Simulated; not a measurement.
# Sr2Cu3N2O2, r2SCAN: a self-consistent calculation at fixed positions

Program: an electronic-structure code (development build), plane waves with its own PAW datasets. The cell is a known structure type with other elements put in, then strained and with its atoms displaced. It was generated, and needn't be a real material.

## Input

Lengths are in Å, energies in eV and positions fractional. Keys for the starting density, mixing and convergence are left out.

```yaml
crystal:
  lattice:
    - [0.011162, 3.731571, -0.056866]
    - [3.850935, 0.011162, 0.033127]
    - [1.854072, 2.003504, -8.683369]
  atoms:
    - { symbol: Sr, position: [0.601179, 0.595938, 0.817613] }
    - { symbol: Sr, position: [0.419554, 0.41161, 0.178585] }
    - { symbol: Cu, position: [0.98903, 0.996662, 0.007476] }
    - { symbol: "N", position: [0.186067, 0.167328, 0.658931] }
    - { symbol: "N", position: [0.842124, 0.821423, 0.336498] }
    - { symbol: Cu, position: [0.252707, 0.758351, 0.497927] }
    - { symbol: Cu, position: [0.752411, 0.241961, 0.506737] }
    - { symbol: O, position: [0.994986, 0.506989, 0.006176] }
    - { symbol: O, position: [0.49019, 0.995016, 0.998396] }
kpoints:
  mp_grid: { grid: [5, 5, 2], shift: [0.5, 0.5, 0.0] }
magnetization:
  spin_polarized: false
scf:
  occupations: { method: fermi_dirac }
  lower_state_search: "off"
hamiltonian:
  pseudopotentials: { kind: paw }
  xc: r2scan
basis:
  ecutwfc: 500
```

## Result

- Free energy: -28910.7188 eV per cell, -3212.3021 eV per atom (its zero depends on the PAW datasets)
- Energy extrapolated to zero smearing: -28910.6110 eV per cell
- Valence electrons: 99
- k-points at the start of the run: 26
- Spin: not polarised

Electrons near each atom are the smooth valence density's integral over a sphere (radii in Å: Sr 1.40, Cu 1.40, N 1.02, O 0.95). The spheres may overlap, only waves up to 11 Å⁻¹ are summed, and the values aren't ionic charges.

| Atom | Electrons |
|---|---|
| Sr 1 | 8.16 |
| Sr 2 | 8.19 |
| Cu 3 | 19.54 |
| N 4 | 4.50 |
| N 5 | 4.48 |
| Cu 6 | 18.36 |
| Cu 7 | 18.37 |
| O 8 | 5.79 |
| O 9 | 5.80 |

Long-wave Fourier components of the smooth valence density, as its integral over the cell times exp(-iG·r), in electrons:

| h k l | d, Å | Re | Im |
|---|---|---|---|
| 0 0 1 | 8.668 | -4.22 | -0.48 |
| 0 0 2 | 4.334 | 47.8 | -3.13 |
| 0 1 0 | 3.773 | 11.3 | 1.07 |
| 0 1 1 | 3.745 | 9.04 | 0.56 |
| 1 0 1 | 3.670 | 8.99 | 0.20 |
| 1 0 0 | 3.624 | 9.62 | 1.22 |
| 0 1 -1 | 3.231 | 6.70 | 0.88 |
| 1 0 2 | 3.179 | 10.6 | -0.66 |
| 0 1 2 | 3.179 | 8.72 | -0.69 |
| 1 0 -1 | 3.091 | 9.73 | 2.40 |
| 0 0 3 | 2.889 | -7.64 | -1.14 |
| 1 1 1 | 2.688 | -8.08 | 0.39 |
| 1 -1 0 | 2.671 | -8.13 | -0.45 |
| 0 1 -2 | 2.599 | 27.1 | 1.21 |

This state isn't known to be the ground state.
